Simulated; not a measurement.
# P13B13, r2SCAN: a self-consistent calculation at fixed positions

Program: an electronic-structure code (development build), plane waves with its own PAW datasets. The cell is a slab in vacuum. It was generated, and needn't be a real material.

## Input

Lengths are in Å, energies in eV and positions fractional. Keys for the starting density, mixing and convergence are left out.

```yaml
crystal:
  lattice:
    - [3.226212, 0.0, 0.0]
    - [0.093753, -4.38344, 0.0]
    - [0.0, 0.0, 36.09098438]
  atoms:
    - { symbol: P, position: [0.745356, 0.542338, 0.23551588] }
    - { symbol: P, position: [0.182243, 0.019188, 0.28205279] }
    - { symbol: P, position: [0.77317, 0.499841, 0.32661276] }
    - { symbol: P, position: [0.261607, 0.977821, 0.37045391] }
    - { symbol: P, position: [0.705336, 0.512116, 0.41390983] }
    - { symbol: P, position: [0.245135, 0.028673, 0.45433313] }
    - { symbol: P, position: [0.678997, 0.518219, 0.49892342] }
    - { symbol: P, position: [0.201836, 0.041134, 0.5432629] }
    - { symbol: P, position: [0.745304, 0.501975, 0.58418043] }
    - { symbol: P, position: [0.24894, 0.048369, 0.62994116] }
    - { symbol: P, position: [0.726302, 0.533884, 0.67019479] }
    - { symbol: P, position: [0.202717, 0.067357, 0.71953483] }
    - { symbol: P, position: [0.702864, 0.538557, 0.76448412] }
    - { symbol: B, position: [0.299325, 0.237078, 0.23666746] }
    - { symbol: B, position: [0.735114, 0.752961, 0.27912344] }
    - { symbol: B, position: [0.216881, 0.265631, 0.32413174] }
    - { symbol: B, position: [0.726784, 0.760927, 0.36858925] }
    - { symbol: B, position: [0.245684, 0.27365, 0.41014282] }
    - { symbol: B, position: [0.797472, 0.76929, 0.45820096] }
    - { symbol: B, position: [0.211805, 0.278414, 0.49802101] }
    - { symbol: B, position: [0.718165, 0.721391, 0.53836152] }
    - { symbol: B, position: [0.181433, 0.274278, 0.58698848] }
    - { symbol: B, position: [0.733523, 0.766453, 0.62826256] }
    - { symbol: B, position: [0.278989, 0.276779, 0.6747634] }
    - { symbol: B, position: [0.716156, 0.77094, 0.72276991] }
    - { symbol: B, position: [0.249322, 0.2925, 0.75986551] }
kpoints:
  mp_grid: { grid: [6, 4, 1], shift: [0.5, 0.5, 0.0] }
magnetization:
  spin_polarized: false
scf:
  occupations: { method: fermi_dirac }
  lower_state_search: "off"
hamiltonian:
  pseudopotentials: { kind: paw }
  xc: r2scan
efield:
  axis: 3
  dipole_correction: true
  amplitude: -0.069
basis:
  ecutwfc: 500
```

## Result

- Free energy: -11904.7403 eV per cell, -457.8746 eV per atom (its zero depends on the PAW datasets)
- Energy extrapolated to zero smearing: -11904.6934 eV per cell
- Valence electrons: 104
- k-points at the start of the run: 12
- Spin: not polarised

Electrons near each atom are the smooth valence density's integral over a sphere (radii in Å: P 1.39, B 1.15). The spheres may overlap, only waves up to 11 Å⁻¹ are summed, and the values aren't ionic charges.

| Atom | Electrons |
|---|---|
| P 1 | 4.85 |
| P 2 | 5.29 |
| P 3 | 5.37 |
| P 4 | 5.35 |
| P 5 | 5.31 |
| P 6 | 5.33 |
| P 7 | 5.73 |
| P 8 | 5.09 |
| P 9 | 5.47 |
| P 10 | 5.30 |
| P 11 | 5.25 |
| P 12 | 5.33 |
| P 13 | 5.11 |
| B 14 | 2.70 |
| B 15 | 3.33 |
| B 16 | 3.45 |
| B 17 | 3.58 |
| B 18 | 3.47 |
| B 19 | 3.38 |
| B 20 | 3.47 |
| B 21 | 3.44 |
| B 22 | 3.72 |
| B 23 | 3.35 |
| B 24 | 3.44 |
| B 25 | 3.08 |
| B 26 | 3.17 |

Long-wave Fourier components of the smooth valence density, as its integral over the cell times exp(-iG·r), in electrons:

| h k l | d, Å | Re | Im |
|---|---|---|---|
| 0 0 1 | 36.091 | -56.8 | -0.36 |
| 0 0 2 | 18.046 | -11.2 | 0.36 |
| 0 0 3 | 12.030 | 13.7 | -0.18 |
| 0 0 4 | 9.023 | 10.5 | -0.08 |
| 0 0 5 | 7.218 | -3.91 | 0.21 |
| 0 0 6 | 6.015 | -8.52 | 0.26 |
| 0 0 7 | 5.156 | -0.76 | -0.69 |
| 0 0 8 | 4.511 | 7.01 | -0.14 |
| 0 1 0 | 4.383 | -4.88 | -2.30 |
| 0 1 1 | 4.351 | 2.04 | -0.18 |
| 0 1 -1 | 4.351 | -0.86 | 1.69 |
| 0 1 2 | 4.260 | 0.77 | 1.34 |
| 0 1 -2 | 4.260 | 3.66 | 0.42 |
| 0 1 3 | 4.119 | 2.85 | 0.01 |

This state isn't known to be the ground state.
